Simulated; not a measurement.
# Te12P4, PBE: a self-consistent calculation at fixed positions

Program: an electronic-structure code (development build), plane waves with its own PAW datasets. The cell is a known structure type with other elements put in, at an estimated volume. It was generated, and needn't be a real material.

## Input

Lengths are in Å, energies in eV and positions fractional. Keys for the starting density, mixing and convergence are left out.

```yaml
crystal:
  lattice:
    - [0.0, 0.0, 5.838694]
    - [5.925404, -5.925404, 2.919347]
    - [5.925404, 5.925404, -2.919347]
  atoms:
    - { symbol: Te, position: [0.35878, 0.0, 0.18512] }
    - { symbol: Te, position: [0.64122, 0.18512, 0.0] }
    - { symbol: Te, position: [0.17366, 0.0, 0.81488] }
    - { symbol: Te, position: [0.82634, 0.81488, 0.0] }
    - { symbol: Te, position: [0.56511, 0.0, 0.59748] }
    - { symbol: Te, position: [0.43489, 0.59748, 0.0] }
    - { symbol: Te, position: [0.96763, 0.0, 0.40252] }
    - { symbol: Te, position: [0.03237, 0.40252, 0.0] }
    - { symbol: Te, position: [0.5, 0.355, 0.355] }
    - { symbol: Te, position: [0.145, 0.355, 0.645] }
    - { symbol: Te, position: [0.5, 0.645, 0.645] }
    - { symbol: Te, position: [0.855, 0.645, 0.355] }
    - { symbol: P, position: [0.0, 0.29134, 0.29134] }
    - { symbol: P, position: [0.70866, 0.29134, 0.70866] }
    - { symbol: P, position: [0.0, 0.70866, 0.70866] }
    - { symbol: P, position: [0.29134, 0.70866, 0.29134] }
kpoints:
  mp_grid: { grid: [4, 2, 2], shift: [0.0, 0.5, 0.5] }
magnetization:
  spin_polarized: false
scf:
  occupations: { method: methfessel_paxton, width: 0.2218 }
  lower_state_search: "off"
hamiltonian:
  pseudopotentials: { kind: paw }
  xc: pbe
basis:
  ecutwfc: 420
```

## Result

- Free energy: -86774.8314 eV per cell, -5423.4270 eV per atom (its zero depends on the PAW datasets)
- Energy extrapolated to zero smearing: -86774.8282 eV per cell
- Valence electrons: 212
- k-points at the start of the run: 7
- Spin: not polarised

Electrons near each atom are the smooth valence density's integral over a sphere (radii in Å: Te 1.40, P 1.39). The spheres may overlap, only waves up to 11 Å⁻¹ are summed, and the values aren't ionic charges.

| Atom | Electrons |
|---|---|
| Te 1 | 13.91 |
| Te 2 | 13.91 |
| Te 3 | 13.91 |
| Te 4 | 13.91 |
| Te 5 | 13.93 |
| Te 6 | 13.93 |
| Te 7 | 13.92 |
| Te 8 | 13.92 |
| Te 9 | 13.92 |
| Te 10 | 13.92 |
| Te 11 | 13.93 |
| Te 12 | 13.92 |
| P 13 | 4.08 |
| P 14 | 4.08 |
| P 15 | 4.08 |
| P 16 | 4.08 |

Long-wave Fourier components of the smooth valence density, as its integral over the cell times exp(-iG·r), in electrons:

| h k l | d, Å | Re | Im |
|---|---|---|---|
| 0 0 1 | 8.380 | 5.89 | 0.00 |
| 0 1 0 | 8.380 | 5.89 | 0.00 |
| 0 1 1 | 5.925 | -1.51 | -0.01 |
| 0 1 -1 | 5.925 | -1.50 | 0.00 |
| 1 0 0 | 5.237 | -7.74 | 0.00 |
| 1 0 -1 | 5.237 | -7.73 | 0.01 |
| 1 1 0 | 5.237 | -7.73 | -0.01 |
| 1 1 -1 | 5.237 | -7.72 | 0.00 |
| 0 0 2 | 4.190 | 17.2 | 0.00 |
| 0 2 0 | 4.190 | 17.2 | 0.00 |
| 1 0 1 | 3.924 | 10.9 | -2.03 |
| 1 0 -2 | 3.924 | 10.9 | -2.02 |
| 1 1 1 | 3.924 | 10.9 | -2.00 |
| 1 1 -2 | 3.924 | 10.9 | -1.99 |

This state isn't known to be the ground state.
